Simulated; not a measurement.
# Ba2Sb2Li2, PBE: a self-consistent calculation at fixed positions

Program: an electronic-structure code (development build), plane waves with its own PAW datasets. The cell matches entry 2200086 of the Crystallography Open Database, at 0.985 times its volume per atom.

## Input

Lengths are in Å, energies in eV and positions fractional. Keys for the starting density, mixing and convergence are left out.

```yaml
crystal:
  lattice:
    - [4.873566, 0.0, 0.0]
    - [-2.436783, 4.220636, 0.0]
    - [0.0, 0.0, 8.968666]
  atoms:
    - { symbol: Ba, position: [0.0, 0.0, 0.0] }
    - { symbol: Ba, position: [0.0, 0.0, 0.5] }
    - { symbol: Sb, position: [0.6667, 0.3333, 0.25] }
    - { symbol: Sb, position: [0.3334, 0.6667, 0.75] }
    - { symbol: Li, position: [0.3333, 0.6667, 0.25] }
    - { symbol: Li, position: [0.6666, 0.3333, 0.75] }
kpoints:
  mp_grid: { grid: [4, 4, 2], shift: [0.0, 0.0, 0.5] }
magnetization:
  spin_polarized: false
scf:
  occupations: { method: fermi_dirac }
  lower_state_search: "off"
hamiltonian:
  pseudopotentials: { kind: paw }
  xc: pbe
basis:
  ecutwfc: 420
```

## Result

- Free energy: -25283.1783 eV per cell, -4213.8631 eV per atom (its zero depends on the PAW datasets)
- Energy extrapolated to zero smearing: -25283.1772 eV per cell
- Valence electrons: 56
- k-points at the start of the run: 7
- Spin: not polarised

Electrons near each atom are the smooth valence density's integral over a sphere (radii in Å: Ba 1.40, Sb 1.40, Li 1.40). The spheres may overlap, only waves up to 11 Å⁻¹ are summed, and the values aren't ionic charges.

| Atom | Electrons |
|---|---|
| Ba 1 | 7.37 |
| Ba 2 | 7.37 |
| Sb 3 | 13.22 |
| Sb 4 | 13.22 |
| Li 5 | 2.67 |
| Li 6 | 2.67 |

Long-wave Fourier components of the smooth valence density, as its integral over the cell times exp(-iG·r), in electrons:

| h k l | d, Å | Re | Im |
|---|---|---|---|
| 0 0 2 | 4.484 | -16.3 | 0.00 |
| 0 1 0 | 4.221 | -2.54 | 0.00 |
| 1 0 0 | 4.221 | -2.54 | 0.00 |
| 1 -1 0 | 4.221 | -2.54 | 0.00 |
| 0 1 1 | 3.819 | -14.9 | 0.00 |
| 0 1 -1 | 3.819 | 14.9 | 0.00 |
| 1 0 1 | 3.819 | 14.9 | -0.01 |
| 1 0 -1 | 3.819 | -14.9 | 0.01 |
| 1 -1 1 | 3.819 | -14.9 | 0.01 |
| 1 -1 -1 | 3.819 | 14.9 | -0.01 |
| 0 1 2 | 3.073 | 18.1 | 0.00 |
| 0 1 -2 | 3.073 | 18.1 | 0.00 |
| 1 0 2 | 3.073 | 18.1 | 0.00 |
| 1 0 -2 | 3.073 | 18.1 | 0.00 |

This state isn't known to be the ground state.
